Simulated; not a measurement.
# Ho2B4Co2, a composed functional: a self-consistent calculation at fixed positions

Program: an electronic-structure code (development build), plane waves with its own PAW datasets. The cell is a known structure type with other elements put in, at an estimated volume. It was generated, and needn't be a real material.

## Input

Lengths are in Å, energies in eV and positions fractional. Keys for the starting density, mixing and convergence are left out.

```yaml
crystal:
  lattice:
    - [3.590999, 0.0, 0.0]
    - [1.795499, -7.329948, 0.0]
    - [0.0, 0.0, -3.556294]
  atoms:
    - { symbol: Ho, position: [0.108, 0.784, 0.75] }
    - { symbol: Ho, position: [0.892, 0.216, 0.25] }
    - { symbol: B, position: [0.2534, 0.4932, 0.25] }
    - { symbol: B, position: [0.7466, 0.5068, 0.75] }
    - { symbol: B, position: [0.4581, 0.0838, 0.75] }
    - { symbol: B, position: [0.5419, 0.9162, 0.25] }
    - { symbol: Co, position: [0.6801, 0.6398, 0.25] }
    - { symbol: Co, position: [0.3199, 0.3602, 0.75] }
kpoints:
  mp_grid: { grid: [5, 3, 5], shift: [0.0, 0.0, 0.0] }
magnetization:
  spin_polarized: false
scf:
  occupations: { method: gaussian, width: 0.0102 }
  lower_state_search: standard
hamiltonian:
  pseudopotentials: { kind: paw }
  xc: { exchange: r2scan, correlation: pbe }
basis:
  ecutwfc: 500
```

## Result

- Free energy: -33541.1963 eV per cell, -4192.6495 eV per atom (its zero depends on the PAW datasets)
- Energy extrapolated to zero smearing: -33541.1951 eV per cell
- Valence electrons: 88
- k-points at the start of the run: 24
- Spin: not polarised

Electrons near each atom are the smooth valence density's integral over a sphere (radii in Å: Ho 1.40, B 1.15, Co 1.39). The spheres may overlap, only waves up to 11 Å⁻¹ are summed, and the values aren't ionic charges.

| Atom | Electrons |
|---|---|
| Ho 1 | 19.08 |
| Ho 2 | 19.08 |
| B 3 | 2.96 |
| B 4 | 2.96 |
| B 5 | 2.73 |
| B 6 | 2.73 |
| Co 7 | 17.58 |
| Co 8 | 17.58 |

Long-wave Fourier components of the smooth valence density, as its integral over the cell times exp(-iG·r), in electrons:

| h k l | d, Å | Re | Im |
|---|---|---|---|
| 0 1 0 | 7.330 | -13.1 | 0.00 |
| 0 2 0 | 3.665 | -27.7 | 0.00 |
| 1 0 0 | 3.488 | 8.23 | 0.00 |
| 1 1 0 | 3.488 | 8.26 | 0.00 |
| 0 1 1 | 3.200 | -6.00 | 0.00 |
| 0 1 -1 | 3.200 | 6.00 | 0.00 |
| 1 2 0 | 2.894 | 10.6 | 0.00 |
| 1 -1 0 | 2.894 | 10.6 | 0.00 |
| 0 2 1 | 2.552 | -30.5 | 0.00 |
| 0 2 -1 | 2.552 | 30.5 | 0.00 |
| 1 0 1 | 2.490 | 33.7 | 0.00 |
| 1 0 -1 | 2.490 | -33.7 | 0.00 |
| 1 1 1 | 2.490 | -33.7 | 0.00 |
| 1 1 -1 | 2.490 | 33.7 | 0.00 |

This state isn't known to be the ground state.
